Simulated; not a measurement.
# SeGe, r2SCAN with spin-orbit coupling: a self-consistent calculation at fixed positions

Program: an electronic-structure code (development build), plane waves with its own PAW datasets. The cell is a known structure type with other elements put in, then strained and with its atoms displaced. It was generated, and needn't be a real material.

## Input

Lengths are in Å, energies in eV and positions fractional. Keys for the starting density, mixing and convergence are left out.

```yaml
crystal:
  lattice:
    - [0.011743, 2.885016, 2.90292]
    - [2.898799, 0.018486, 2.896177]
    - [2.90057, 2.880044, 0.016715]
  atoms:
    - { symbol: Se, position: [0.443973, 0.515225, 0.53283] }
    - { symbol: Ge, position: [0.940279, 0.091318, 0.978479] }
kpoints:
  mp_grid: { grid: [5, 5, 5], shift: [0.0, 0.5, 0.5] }
magnetization:
  noncollinear: true
  spin_orbit: true
scf:
  occupations: { method: fermi_dirac, width: 0.0637 }
hamiltonian:
  pseudopotentials: { kind: paw_fr }
  xc: r2scan
basis:
  ecutwfc: 500
```

## Result

- Free energy: -9775.2920 eV per cell, -4887.6460 eV per atom (its zero depends on the PAW datasets)
- Energy extrapolated to zero smearing: -9775.2920 eV per cell
- Valence electrons: 30
- k-points at the start of the run: 63
- Spin: spinor wavefunctions, with every site's spin moment under 0.01 μB

Electrons near each atom are the smooth valence density's integral over a sphere (radii in Å: Se 1.40, Ge 1.40). The spheres may overlap, only waves up to 11 Å⁻¹ are summed, and the values aren't ionic charges.

| Atom | Electrons |
|---|---|
| Se 1 | 14.94 |
| Ge 2 | 12.46 |

Long-wave Fourier components of the smooth valence density, as the integral over the cell of the density times exp(-iG·r), in electrons:

| h k l | d, Å | Re | Im |
|---|---|---|---|
| 1 1 1 | 3.351 | -1.50 | -1.22 |
| 1 0 0 | 3.333 | -1.48 | -0.30 |
| 0 0 1 | 3.325 | -1.32 | 3.72 |
| 0 1 0 | 3.322 | -3.02 | -4.36 |
| 0 1 1 | 2.894 | 18.6 | -7.13 |
| 1 1 0 | 2.891 | 19.5 | 0.89 |
| 1 0 1 | 2.873 | 18.6 | 6.06 |
| 1 2 1 | 2.049 | 13.9 | -4.77 |
| 2 1 1 | 2.046 | 14.4 | 5.39 |
| 1 1 2 | 2.044 | 15.2 | -0.71 |
| 1 0 -1 | 2.042 | 13.9 | 5.97 |
| 1 -1 0 | 2.034 | 11.4 | 9.41 |
| 0 1 -1 | 2.030 | 13.4 | -3.91 |
| 1 2 2 | 1.749 | -0.75 | -1.47 |

This state isn't known to be the ground state.
